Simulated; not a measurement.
# ClRbS2, PBE: a self-consistent calculation at fixed positions

Program: an electronic-structure code (development build), plane waves with its own PAW datasets. The cell is a known structure type with other elements put in, at an estimated volume. It was generated, and needn't be a real material.

## Input

Lengths are in Å, energies in eV and positions fractional. Keys for the starting density, mixing and convergence are left out.

```yaml
crystal:
  lattice:
    - [2.085949, 3.612964, 0.0]
    - [-2.085949, 3.612964, 0.0]
    - [0.0, -2.408642, 7.440332]
  atoms:
    - { symbol: Cl, position: [0.0, 0.0, 0.0] }
    - { symbol: Rb, position: [0.5, 0.5, 0.5] }
    - { symbol: S, position: [0.73773, 0.73773, 0.21319] }
    - { symbol: S, position: [0.26227, 0.26227, 0.78681] }
kpoints:
  mp_grid: { grid: [5, 5, 3], shift: [0.0, 0.0, 0.0] }
magnetization:
  spin_polarized: false
scf:
  occupations: { method: fermi_dirac }
  lower_state_search: "off"
hamiltonian:
  pseudopotentials: { kind: paw }
  xc: pbe
basis:
  ecutwfc: 420
```

## Result

- Free energy: -6149.0588 eV per cell, -1537.2647 eV per atom (its zero depends on the PAW datasets)
- Energy extrapolated to zero smearing: -6148.9304 eV per cell
- Valence electrons: 28
- k-points at the start of the run: 24
- Spin: not polarised

Electrons near each atom are the smooth valence density's integral over a sphere (radii in Å: Cl 1.28, Rb 1.40, S 1.32). The spheres may overlap, only waves up to 11 Å⁻¹ are summed, and the values aren't ionic charges.

| Atom | Electrons |
|---|---|
| Cl 1 | 5.87 |
| Rb 2 | 7.49 |
| S 3 | 4.94 |
| S 4 | 4.94 |

Long-wave Fourier components of the smooth valence density, as its integral over the cell times exp(-iG·r), in electrons:

| h k l | d, Å | Re | Im |
|---|---|---|---|
| 0 0 1 | 7.440 | 1.02 | 0.00 |
| 0 0 2 | 3.720 | 3.29 | 0.00 |
| 1 0 0 | 3.567 | -1.40 | 0.00 |
| 0 1 0 | 3.567 | -1.40 | 0.00 |
| 1 1 -1 | 3.567 | -1.40 | 0.00 |
| 1 0 -1 | 3.437 | 2.63 | 0.00 |
| 0 1 -1 | 3.437 | 2.63 | 0.00 |
| 1 1 0 | 3.437 | 2.63 | 0.00 |
| 1 0 1 | 3.033 | 12.7 | 0.00 |
| 0 1 1 | 3.033 | 12.7 | 0.00 |
| 1 1 -2 | 3.033 | 12.7 | 0.00 |
| 1 0 -2 | 2.808 | -2.37 | 0.00 |
| 0 1 -2 | 2.808 | -2.37 | 0.00 |
| 1 1 1 | 2.808 | -2.37 | 0.00 |

This state isn't known to be the ground state.
